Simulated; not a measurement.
# B4Ir4Ca2, HSE06: a self-consistent calculation at fixed positions

Program: an electronic-structure code (development build), plane waves with its own PAW datasets. The cell is strained, with displaced atoms. It was generated, and needn't be a real material.

## Input

Lengths are in Å, energies in eV and positions fractional. Keys for the starting density, mixing and convergence are left out.

```yaml
crystal:
  lattice:
    - [0.042441, 4.346053, 2.894922]
    - [-0.008599, -4.491594, 3.124168]
    - [5.210733, 0.102343, -2.97866]
  atoms:
    - { symbol: B, position: [0.299179, 0.64184, 0.982043] }
    - { symbol: B, position: [0.671907, 0.331841, 0.993075] }
    - { symbol: B, position: [0.455673, 0.555536, 0.519723] }
    - { symbol: B, position: [0.086647, 0.910524, 0.520032] }
    - { symbol: Ir, position: [0.437267, 0.379054, 0.756879] }
    - { symbol: Ir, position: [0.578088, 0.613984, 0.265047] }
    - { symbol: Ir, position: [0.376527, 0.891765, 0.763567] }
    - { symbol: Ir, position: [0.140124, 0.617199, 0.21421] }
    - { symbol: Ca, position: [0.007252, 0.003692, 0.005124] }
    - { symbol: Ca, position: [0.736193, 0.287463, 0.527016] }
kpoints:
  mp_grid: { grid: [3, 2, 2], shift: [0, 0, 0] }
magnetization:
  spin_polarized: false
scf:
  occupations: { method: cold, width: 0.0809 }
hamiltonian:
  pseudopotentials: { kind: paw }
  xc: hse06
basis:
  ecutwfc: 420
```

## Result

The hybrid ran on the mesh above. Its free energy and density were then corrected to a 4×4×4 mesh, by adding the change that a PBE run showed between the two meshes.

- Free energy: -52008.2971 eV per cell, -5200.8297 eV per atom (its zero depends on the PAW datasets)
- Valence electrons: 100
- k-points at the start of the run: 8
- Spin: not polarised

Electrons near each atom are the smooth valence density's integral over a sphere (radii in Å: B 1.15, Ir 1.40, Ca 1.40). The spheres may overlap, only waves up to 11 Å⁻¹ are summed, and the values aren't ionic charges.

| Atom | Electrons |
|---|---|
| B 1 | 3.76 |
| B 2 | 3.82 |
| B 3 | 3.60 |
| B 4 | 3.23 |
| Ir 5 | 16.99 |
| Ir 6 | 16.95 |
| Ir 7 | 16.66 |
| Ir 8 | 16.92 |
| Ca 9 | 8.55 |
| Ca 10 | 8.75 |

Long-wave Fourier components of the smooth valence density, as the integral over the cell of the density times exp(-iG·r), in electrons:

| h k l | d, Å | Re | Im |
|---|---|---|---|
| 0 0 1 | 5.227 | 3.78 | 2.34 |
| 0 1 0 | 4.582 | -16.3 | 11.2 |
| 0 1 -1 | 4.571 | -13.0 | -13.2 |
| 1 0 0 | 4.433 | -20.0 | -13.1 |
| 1 -1 0 | 4.415 | -0.33 | -4.41 |
| 1 0 -1 | 4.378 | -1.33 | 8.62 |
| 1 -1 1 | 3.393 | 13.4 | 0.31 |
| 1 -1 -1 | 3.353 | -5.43 | 3.89 |
| 1 1 -1 | 3.006 | -1.40 | 3.45 |
| 0 1 1 | 2.880 | 18.6 | 19.0 |
| 0 1 -2 | 2.871 | 16.1 | -17.7 |
| 1 0 1 | 2.853 | 13.1 | -20.8 |
| 1 0 -2 | 2.810 | 22.6 | 22.2 |
| 1 1 0 | 2.620 | 20.1 | -0.86 |

This state isn't known to be the ground state.
